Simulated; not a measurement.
# Ag4Ge4Ca2, r2SCAN with spin-orbit coupling: a self-consistent calculation at fixed positions

Program: an electronic-structure code (development build), plane waves with its own PAW datasets. The cell is strained, with displaced atoms. It was generated, and needn't be a real material.

## Input

Lengths are in Å, energies in eV and positions fractional. Keys for the starting density, mixing and convergence are left out.

```yaml
crystal:
  lattice:
    - [-0.133904, 8.705966, 0.035972]
    - [4.308717, -0.066952, -0.004924]
    - [2.127097, 2.120315, -5.494519]
  atoms:
    - { symbol: Ag, position: [0.400339, 0.239996, 0.494918] }
    - { symbol: Ag, position: [0.875861, 0.214733, 0.511865] }
    - { symbol: Ag, position: [0.121213, 0.756626, 0.480088] }
    - { symbol: Ag, position: [0.615703, 0.790971, 0.441667] }
    - { symbol: Ge, position: [0.157852, 0.347697, 0.225986] }
    - { symbol: Ge, position: [0.702391, 0.323797, 0.214393] }
    - { symbol: Ge, position: [0.32014, 0.561687, 0.830925] }
    - { symbol: Ge, position: [0.819956, 0.605071, 0.830703] }
    - { symbol: Ca, position: [0.97476, 0.984784, 0.023418] }
    - { symbol: Ca, position: [0.510045, 0.02455, 0.982625] }
kpoints:
  mp_grid: { grid: [3, 5, 3], shift: [0.0, 0.0, 0.5] }
magnetization:
  noncollinear: true
  spin_orbit: true
scf:
  occupations: { method: methfessel_paxton, width: 0.0292 }
hamiltonian:
  pseudopotentials: { kind: paw_fr }
  xc: r2scan
basis:
  ecutwfc: 500
```

## Result

- Free energy: -51228.6976 eV per cell, -5122.8698 eV per atom (its zero depends on the PAW datasets)
- Energy extrapolated to zero smearing: -51228.6976 eV per cell
- Valence electrons: 152
- k-points at the start of the run: 23
- Spin: spinor wavefunctions, with every site's spin moment under 0.01 μB

Electrons near each atom are the smooth valence density's integral over a sphere (radii in Å: Ag 1.40, Ge 1.40, Ca 1.40). The spheres may overlap, only waves up to 11 Å⁻¹ are summed, and the values aren't ionic charges.

| Atom | Electrons |
|---|---|
| Ag 1 | 18.08 |
| Ag 2 | 18.20 |
| Ag 3 | 18.15 |
| Ag 4 | 18.28 |
| Ge 5 | 13.27 |
| Ge 6 | 13.60 |
| Ge 7 | 13.07 |
| Ge 8 | 13.25 |
| Ca 9 | 8.44 |
| Ca 10 | 8.39 |

Long-wave Fourier components of the smooth valence density, as its integral over the cell times exp(-iG·r), in electrons:

| h k l | d, Å | Re | Im |
|---|---|---|---|
| 1 0 0 | 8.116 | 1.05 | 5.18 |
| 1 0 1 | 5.586 | 4.19 | 1.08 |
| 0 0 1 | 5.501 | -32.8 | -10.3 |
| 2 0 0 | 4.058 | -7.41 | 1.43 |
| 2 0 1 | 4.035 | -42.5 | 6.22 |
| 0 1 1 | 4.014 | -26.9 | -4.50 |
| 0 1 0 | 4.008 | -8.37 | -8.57 |
| 1 0 -1 | 3.940 | -1.19 | 2.45 |
| 1 -1 0 | 3.845 | -3.86 | 4.72 |
| 1 1 1 | 3.757 | -6.23 | -0.64 |
| 1 -1 -1 | 3.457 | -0.94 | -3.95 |
| 1 1 0 | 3.386 | -0.51 | 8.98 |
| 2 -1 0 | 3.110 | -1.68 | -6.34 |
| 2 1 1 | 3.015 | -4.40 | 0.32 |

This state isn't known to be the ground state.
